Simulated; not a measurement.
# F3Pd3Tl3, a composed functional: a self-consistent calculation at fixed positions

Program: an electronic-structure code (development build), plane waves with its own PAW datasets. The cell is a known structure type with other elements put in, at an estimated volume. It was generated, and needn't be a real material.

## Input

Lengths are in Å, energies in eV and positions fractional. Keys for the starting density, mixing and convergence are left out.

```yaml
crystal:
  lattice:
    - [3.605033, 6.244101, 0.0]
    - [-3.605033, 6.244101, 0.0]
    - [0.0, 0.0, 3.641929]
  atoms:
    - { symbol: F, position: [0.585, 0.415, 0.5] }
    - { symbol: F, position: [0.415, 0.0, 0.5] }
    - { symbol: F, position: [0.0, 0.585, 0.5] }
    - { symbol: Pd, position: [0.0, 0.0, 0.5] }
    - { symbol: Pd, position: [0.3333, 0.3334, 0.0] }
    - { symbol: Pd, position: [0.6667, 0.6666, 0.0] }
    - { symbol: Tl, position: [0.245, 0.755, 0.0] }
    - { symbol: Tl, position: [0.755, 0.0, 0.0] }
    - { symbol: Tl, position: [0.0, 0.245, 0.0] }
kpoints:
  mp_grid: { grid: [2, 2, 3], shift: [0, 0, 0] }
magnetization:
  spin_polarized: false
scf:
  occupations: { method: fermi_dirac }
hamiltonian:
  pseudopotentials: { kind: paw }
  xc:
    exchange: pbe
    correlation: pbe
    exx: { coeff: 0.322, omega: 0.249 }
basis:
  ecutwfc: 420
```

## Result

The hybrid ran on the mesh above. Its free energy and density were then corrected to a 3×3×5 mesh, by adding the change that a PBE run showed between the two meshes.

- Free energy: -57693.0047 eV per cell, -6410.3339 eV per atom (its zero depends on the PAW datasets)
- Valence electrons: 114
- k-points at the start of the run: 6
- Spin: not polarised

Electrons near each atom are the smooth valence density's integral over a sphere (radii in Å: F 0.96, Pd 1.40, Tl 1.40). The spheres may overlap, only waves up to 11 Å⁻¹ are summed, and the values aren't ionic charges.

| Atom | Electrons |
|---|---|
| F 1 | 6.64 |
| F 2 | 6.64 |
| F 3 | 6.64 |
| Pd 4 | 17.77 |
| Pd 5 | 17.04 |
| Pd 6 | 17.04 |
| Tl 7 | 11.38 |
| Tl 8 | 11.38 |
| Tl 9 | 11.38 |

Long-wave Fourier components of the smooth valence density, as its integral over the cell times exp(-iG·r), in electrons:

| h k l | d, Å | Re | Im |
|---|---|---|---|
| 1 0 0 | 6.244 | 6.72 | 0.00 |
| 1 1 0 | 6.244 | 6.72 | 0.00 |
| 0 1 0 | 6.244 | 6.71 | 0.00 |
| 0 0 1 | 3.642 | 19.9 | 0.00 |
| 2 1 0 | 3.605 | 24.7 | -4.32 |
| 1 -1 0 | 3.605 | 24.7 | 4.32 |
| 1 2 0 | 3.605 | 24.7 | 4.32 |
| 1 0 1 | 3.146 | -12.5 | 0.00 |
| 1 0 -1 | 3.146 | -12.5 | 0.00 |
| 1 1 1 | 3.146 | -12.5 | 0.00 |
| 1 1 -1 | 3.146 | -12.5 | 0.00 |
| 0 1 1 | 3.146 | -12.5 | 0.00 |
| 0 1 -1 | 3.146 | -12.5 | 0.00 |
| 2 0 0 | 3.122 | 4.03 | 0.00 |

This state isn't known to be the ground state.
